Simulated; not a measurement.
# Li4Se8Ga4, a composed functional: a self-consistent calculation at fixed positions

Program: an electronic-structure code (development build), plane waves with its own PAW datasets. The cell is strained, with displaced atoms. It was generated, and needn't be a real material.

## Input

Lengths are in Å, energies in eV and positions fractional. Keys for the starting density, mixing and convergence are left out.

```yaml
crystal:
  lattice:
    - [6.867386, -0.108159, -0.077441]
    - [-0.130402, 8.325506, 0.033875]
    - [-0.074074, 0.026875, 6.6208]
  atoms:
    - { symbol: Li, position: [0.40776, 0.87864, 0.122305] }
    - { symbol: Li, position: [0.592481, 0.118441, 0.61299] }
    - { symbol: Li, position: [0.089133, 0.382454, 0.621782] }
    - { symbol: Li, position: [0.911581, 0.617496, 0.116868] }
    - { symbol: Se, position: [0.901918, 0.636712, 0.510529] }
    - { symbol: Se, position: [0.09839, 0.36208, 0.000169] }
    - { symbol: Se, position: [0.593255, 0.136914, 0.003456] }
    - { symbol: Se, position: [0.407525, 0.867222, 0.50655] }
    - { symbol: Se, position: [0.071386, 0.88208, 0.988441] }
    - { symbol: Se, position: [0.934201, 0.121126, 0.488803] }
    - { symbol: Se, position: [0.418744, 0.382031, 0.485888] }
    - { symbol: Se, position: [0.560584, 0.613622, 0.984607] }
    - { symbol: Ga, position: [0.076047, 0.870244, 0.62587] }
    - { symbol: Ga, position: [0.935692, 0.125719, 0.108849] }
    - { symbol: Ga, position: [0.424344, 0.37306, 0.128664] }
    - { symbol: Ga, position: [0.569956, 0.634807, 0.615627] }
kpoints:
  mp_grid: { grid: [3, 2, 3], shift: [0.0, 0.5, 0.5] }
magnetization:
  spin_polarized: false
scf:
  occupations: { method: fermi_dirac }
  lower_state_search: "off"
hamiltonian:
  pseudopotentials: { kind: paw }
  xc: { exchange: r2scan, correlation: pbe }
basis:
  ecutwfc: 500
```

## Result

- Free energy: -59818.0669 eV per cell, -3738.6292 eV per atom (its zero depends on the PAW datasets)
- Energy extrapolated to zero smearing: -59818.0669 eV per cell
- Valence electrons: 192
- k-points at the start of the run: 9
- Spin: not polarised

Electrons near each atom are the smooth valence density's integral over a sphere (radii in Å: Li 1.40, Se 1.40, Ga 1.40). The spheres may overlap, only waves up to 11 Å⁻¹ are summed, and the values aren't ionic charges.

| Atom | Electrons |
|---|---|
| Li 1 | 2.75 |
| Li 2 | 2.74 |
| Li 3 | 2.81 |
| Li 4 | 2.68 |
| Se 5 | 15.16 |
| Se 6 | 15.20 |
| Se 7 | 15.14 |
| Se 8 | 15.18 |
| Se 9 | 15.18 |
| Se 10 | 15.12 |
| Se 11 | 15.16 |
| Se 12 | 15.18 |
| Ga 13 | 12.09 |
| Ga 14 | 12.07 |
| Ga 15 | 12.14 |
| Ga 16 | 12.08 |

Long-wave Fourier components of the smooth valence density, as the integral over the cell of the density times exp(-iG·r), in electrons:

| h k l | d, Å | Re | Im |
|---|---|---|---|
| 0 1 0 | 8.322 | 0.19 | -0.25 |
| 1 0 0 | 6.864 | -0.13 | -3.31 |
| 0 0 1 | 6.619 | 0.17 | 1.58 |
| 1 -1 0 | 5.378 | 30.0 | 1.64 |
| 1 1 0 | 5.216 | 27.7 | -0.43 |
| 0 1 1 | 5.200 | -21.6 | -22.7 |
| 0 1 -1 | 5.161 | 22.5 | -23.9 |
| 1 0 -1 | 4.819 | 1.56 | -2.04 |
| 1 0 1 | 4.712 | 0.01 | 0.90 |
| 1 -1 -1 | 4.221 | -7.26 | 10.3 |
| 0 2 0 | 4.161 | -3.99 | 0.18 |
| 1 -1 1 | 4.129 | 7.83 | 7.46 |
| 1 1 -1 | 4.121 | -5.91 | 10.0 |
| 1 1 1 | 4.073 | 11.7 | 9.87 |

This state isn't known to be the ground state.
